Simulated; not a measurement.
# Ge2Zn2O4, r2SCAN: a self-consistent calculation at fixed positions

Program: an electronic-structure code (development build), plane waves with its own PAW datasets. The cell is a known structure type with other elements put in, at an estimated volume. It was generated, and needn't be a real material.

## Input

Lengths are in Å, energies in eV and positions fractional. Keys for the starting density, mixing and convergence are left out.

```yaml
crystal:
  lattice:
    - [0.0, 4.843487, 0.0]
    - [4.843487, 0.0, 0.0]
    - [2.421743, 2.421743, -4.77252]
  atoms:
    - { symbol: Ge, position: [0.5, 0.5, 0.0] }
    - { symbol: Ge, position: [0.25, 0.75, 0.5] }
    - { symbol: Zn, position: [0.0, 0.0, 0.0] }
    - { symbol: Zn, position: [0.75, 0.25, 0.5] }
    - { symbol: O, position: [0.375, 0.389, 0.75] }
    - { symbol: O, position: [0.611, 0.125, 0.25] }
    - { symbol: O, position: [0.875, 0.861, 0.75] }
    - { symbol: O, position: [0.139, 0.625, 0.25] }
kpoints:
  mp_grid: { grid: [4, 4, 4], shift: [0.0, 0.0, 0.0] }
magnetization:
  spin_polarized: false
scf:
  occupations: { method: methfessel_paxton, width: 0.2008 }
  lower_state_search: "off"
hamiltonian:
  pseudopotentials: { kind: paw }
  xc: r2scan
basis:
  ecutwfc: 500
```

## Result

- Free energy: -17527.9879 eV per cell, -2190.9985 eV per atom (its zero depends on the PAW datasets)
- Energy extrapolated to zero smearing: -17527.9853 eV per cell
- Valence electrons: 76
- k-points at the start of the run: 13
- Spin: not polarised

Electrons near each atom are the smooth valence density's integral over a sphere (radii in Å: Ge 1.40, Zn 1.40, O 0.95). The spheres may overlap, only waves up to 11 Å⁻¹ are summed, and the values aren't ionic charges.

| Atom | Electrons |
|---|---|
| Ge 1 | 12.99 |
| Ge 2 | 12.99 |
| Zn 3 | 11.13 |
| Zn 4 | 11.13 |
| O 5 | 5.65 |
| O 6 | 5.65 |
| O 7 | 5.65 |
| O 8 | 5.65 |

Long-wave Fourier components of the smooth valence density, as its integral over the cell times exp(-iG·r), in electrons:

| h k l | d, Å | Re | Im |
|---|---|---|---|
| 0 1 0 | 4.319 | -2.14 | 2.14 |
| 1 0 0 | 4.319 | -2.14 | -2.14 |
| 0 1 1 | 4.319 | -2.14 | -2.14 |
| 1 0 1 | 4.319 | -2.14 | 2.14 |
| 1 1 0 | 2.783 | 34.5 | 17.1 |
| 1 -1 1 | 2.783 | 34.5 | 17.1 |
| 1 -1 -1 | 2.783 | 34.5 | -17.1 |
| 1 1 2 | 2.783 | 34.5 | -17.1 |
| 0 1 -1 | 2.659 | -0.58 | -0.58 |
| 1 0 -1 | 2.659 | -0.58 | 0.58 |
| 0 1 2 | 2.659 | -0.58 | 0.58 |
| 1 0 2 | 2.659 | -0.58 | -0.58 |
| 0 2 1 | 2.422 | 16.8 | 0.00 |
| 2 0 1 | 2.422 | 16.8 | 0.00 |

This state isn't known to be the ground state.
